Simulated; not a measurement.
# Ir2As4, r2SCAN: a self-consistent calculation at fixed positions

Program: an electronic-structure code (development build), plane waves with its own PAW datasets. The cell is a known structure type with other elements put in, at an estimated volume. It was generated, and needn't be a real material.

## Input

Lengths are in Å, energies in eV and positions fractional. Keys for the starting density, mixing and convergence are left out.

```yaml
crystal:
  lattice:
    - [5.374142, 0.0, 0.0]
    - [0.0, 6.12216, 0.0]
    - [0.0, 0.0, 2.9391]
  atoms:
    - { symbol: Ir, position: [0.0, 0.0, 0.0] }
    - { symbol: Ir, position: [0.5, 0.5, 0.5] }
    - { symbol: As, position: [0.17, 0.3666, 0.0] }
    - { symbol: As, position: [0.83, 0.6334, 0.0] }
    - { symbol: As, position: [0.67, 0.1334, 0.5] }
    - { symbol: As, position: [0.33, 0.8666, 0.5] }
kpoints:
  mp_grid: { grid: [4, 3, 6], shift: [0.5, 0.0, 0.0] }
magnetization:
  spin_polarized: false
scf:
  occupations: { method: fermi_dirac }
  lower_state_search: "off"
hamiltonian:
  pseudopotentials: { kind: paw }
  xc: r2scan
basis:
  ecutwfc: 500
```

## Result

- Free energy: -43357.4762 eV per cell, -7226.2460 eV per atom (its zero depends on the PAW datasets)
- Energy extrapolated to zero smearing: -43357.4394 eV per cell
- Valence electrons: 94
- k-points at the start of the run: 16
- Spin: not polarised

Electrons near each atom are the smooth valence density's integral over a sphere (radii in Å: Ir 1.40, As 1.40). The spheres may overlap, only waves up to 11 Å⁻¹ are summed, and the values aren't ionic charges.

| Atom | Electrons |
|---|---|
| Ir 1 | 16.44 |
| Ir 2 | 16.44 |
| As 3 | 14.46 |
| As 4 | 14.46 |
| As 5 | 14.46 |
| As 6 | 14.46 |

Long-wave Fourier components of the smooth valence density, as the integral over the cell of the density times exp(-iG·r), in electrons:

| h k l | d, Å | Re | Im |
|---|---|---|---|
| 1 1 0 | 4.039 | 9.93 | 0.00 |
| 1 -1 0 | 4.039 | 9.93 | 0.00 |
| 0 2 0 | 3.061 | 16.1 | 0.00 |
| 2 0 0 | 2.687 | -2.16 | 0.00 |
| 1 2 0 | 2.660 | 32.1 | 0.00 |
| 1 -2 0 | 2.660 | -32.1 | 0.00 |
| 0 1 1 | 2.650 | -7.16 | 0.00 |
| 0 1 -1 | 2.650 | -7.16 | 0.00 |
| 1 0 1 | 2.579 | 34.3 | 0.00 |
| 1 0 -1 | 2.579 | 34.3 | 0.00 |
| 2 1 0 | 2.461 | -21.8 | 0.00 |
| 2 -1 0 | 2.461 | 21.8 | 0.00 |
| 1 1 1 | 2.377 | -21.9 | 0.00 |
| 1 1 -1 | 2.377 | -21.9 | 0.00 |

This state isn't known to be the ground state.
